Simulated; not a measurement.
# Hg2Ag2I2O2, PBE: a self-consistent calculation at fixed positions

Program: an electronic-structure code (development build), plane waves with its own PAW datasets. The cell is a known structure type with other elements put in, then strained and with its atoms displaced. It was generated, and needn't be a real material.

## Input

Lengths are in Å, energies in eV and positions fractional. Keys for the starting density, mixing and convergence are left out.

```yaml
crystal:
  lattice:
    - [4.107685, -0.00476, 0.015468]
    - [-0.00476, 4.100772, 0.022508]
    - [0.043012, 0.062587, 11.466504]
  atoms:
    - { symbol: Hg, position: [0.269531, 0.283051, 0.888766] }
    - { symbol: Hg, position: [0.768796, 0.773902, 0.10468] }
    - { symbol: Ag, position: [0.272877, 0.253299, 0.34464] }
    - { symbol: Ag, position: [0.748672, 0.728864, 0.650107] }
    - { symbol: I, position: [0.278884, 0.24114, 0.592173] }
    - { symbol: I, position: [0.762628, 0.762567, 0.40341] }
    - { symbol: O, position: [0.765052, 0.257059, 0.995525] }
    - { symbol: O, position: [0.269765, 0.748963, 0.995477] }
kpoints:
  mp_grid: { grid: [5, 5, 2], shift: [0.0, 0.0, 0.5] }
magnetization:
  spin_polarized: false
scf:
  occupations: { method: fermi_dirac }
  lower_state_search: "off"
hamiltonian:
  pseudopotentials: { kind: paw }
  xc: pbe
basis:
  ecutwfc: 420
```

## Result

- Free energy: -58962.0558 eV per cell, -7370.2570 eV per atom (its zero depends on the PAW datasets)
- Energy extrapolated to zero smearing: -58961.9995 eV per cell
- Valence electrons: 124
- k-points at the start of the run: 25
- Spin: not polarised

Electrons near each atom are the smooth valence density's integral over a sphere (radii in Å: Hg 1.40, Ag 1.40, I 1.40, O 0.95). The spheres may overlap, only waves up to 11 Å⁻¹ are summed, and the values aren't ionic charges.

| Atom | Electrons |
|---|---|
| Hg 1 | 18.39 |
| Hg 2 | 18.37 |
| Ag 3 | 17.92 |
| Ag 4 | 17.92 |
| I 5 | 15.13 |
| I 6 | 15.13 |
| O 7 | 5.41 |
| O 8 | 5.41 |

Long-wave Fourier components of the smooth valence density, as its integral over the cell times exp(-iG·r), in electrons:

| h k l | d, Å | Re | Im |
|---|---|---|---|
| 0 0 1 | 11.466 | -6.21 | 0.23 |
| 0 0 2 | 5.733 | 18.1 | 0.86 |
| 1 0 0 | 4.108 | -3.78 | 0.35 |
| 0 1 0 | 4.101 | -1.74 | 0.01 |
| 1 0 1 | 3.876 | 10.3 | -2.38 |
| 0 1 1 | 3.875 | 7.14 | -4.44 |
| 1 0 -1 | 3.858 | -5.94 | 2.34 |
| 0 1 -1 | 3.848 | -8.84 | 5.20 |
| 0 0 3 | 3.822 | 29.9 | 1.63 |
| 0 1 2 | 3.353 | 32.1 | -1.59 |
| 1 0 2 | 3.351 | 31.7 | -0.85 |
| 1 0 -2 | 3.327 | -31.1 | 3.61 |
| 0 1 -2 | 3.318 | -29.9 | 4.39 |
| 1 -1 0 | 2.905 | 59.5 | -3.15 |

This state isn't known to be the ground state.
